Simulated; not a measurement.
# Ga4S8Sr2, PBE: a self-consistent calculation at fixed positions

Program: an electronic-structure code (development build), plane waves with its own PAW datasets. The cell is a known structure type with other elements put in, then strained and with its atoms displaced. It was generated, and needn't be a real material.

## Input

Lengths are in Å, energies in eV and positions fractional. Keys for the starting density, mixing and convergence are left out.

```yaml
crystal:
  lattice:
    - [3.10834, 5.384871, -0.023801]
    - [3.131919, -5.398546, 0.018515]
    - [0.009125, 0.042363, -10.780747]
  atoms:
    - { symbol: Ga, position: [0.249759, 0.764561, 0.998195] }
    - { symbol: Ga, position: [0.762297, 0.241762, 0.000217] }
    - { symbol: Ga, position: [0.754489, 0.236445, 0.497122] }
    - { symbol: Ga, position: [0.245367, 0.765168, 0.499311] }
    - { symbol: S, position: [0.481325, 0.987222, 0.672093] }
    - { symbol: S, position: [0.002421, 0.502225, 0.827902] }
    - { symbol: S, position: [0.501525, 0.001002, 0.324409] }
    - { symbol: S, position: [0.001429, 0.502133, 0.174411] }
    - { symbol: S, position: [0.672122, 0.821432, 0.002106] }
    - { symbol: S, position: [0.338347, 0.178068, 0.002941] }
    - { symbol: S, position: [0.809997, 0.671177, 0.5018] }
    - { symbol: S, position: [0.182075, 0.331341, 0.499798] }
    - { symbol: Sr, position: [0.500416, 0.508409, 0.74691] }
    - { symbol: Sr, position: [0.496262, 0.502994, 0.25314] }
kpoints:
  mp_grid: { grid: [4, 4, 2], shift: [0.0, 0.5, 0.5] }
magnetization:
  spin_polarized: false
scf:
  occupations: { method: fermi_dirac }
  lower_state_search: "off"
hamiltonian:
  pseudopotentials: { kind: paw }
  xc: pbe
basis:
  ecutwfc: 420
```

## Result

- Free energy: -29452.1348 eV per cell, -2103.7239 eV per atom (its zero depends on the PAW datasets)
- Energy extrapolated to zero smearing: -29452.1348 eV per cell
- Valence electrons: 120
- k-points at the start of the run: 16
- Spin: not polarised

Electrons near each atom are the smooth valence density's integral over a sphere (radii in Å: Ga 1.40, S 1.32, Sr 1.40). The spheres may overlap, only waves up to 11 Å⁻¹ are summed, and the values aren't ionic charges.

| Atom | Electrons |
|---|---|
| Ga 1 | 11.97 |
| Ga 2 | 11.96 |
| Ga 3 | 11.89 |
| Ga 4 | 11.95 |
| S 5 | 5.26 |
| S 6 | 5.26 |
| S 7 | 5.26 |
| S 8 | 5.25 |
| S 9 | 5.26 |
| S 10 | 5.27 |
| S 11 | 5.23 |
| S 12 | 5.24 |
| Sr 13 | 7.94 |
| Sr 14 | 7.94 |

Long-wave Fourier components of the smooth valence density, as the integral over the cell of the density times exp(-iG·r), in electrons:

| h k l | d, Å | Re | Im |
|---|---|---|---|
| 0 0 1 | 10.780 | -0.32 | -0.38 |
| 0 1 0 | 5.411 | -11.5 | 1.02 |
| 1 -1 0 | 5.391 | -37.7 | 0.80 |
| 1 0 0 | 5.391 | -14.1 | -0.57 |
| 0 0 2 | 5.390 | 38.3 | 0.28 |
| 0 1 -1 | 4.841 | 0.76 | -0.06 |
| 1 -1 1 | 4.837 | -0.70 | 0.37 |
| 1 0 1 | 4.832 | 1.37 | 0.32 |
| 0 1 1 | 4.832 | -1.12 | -0.27 |
| 1 0 -1 | 4.811 | 0.24 | 0.09 |
| 1 -1 -1 | 4.807 | -0.95 | 0.05 |
| 1 -1 2 | 3.827 | -35.0 | -0.99 |
| 0 1 -2 | 3.824 | 14.2 | -0.47 |
| 1 0 2 | 3.822 | 11.9 | 0.79 |

This state isn't known to be the ground state.
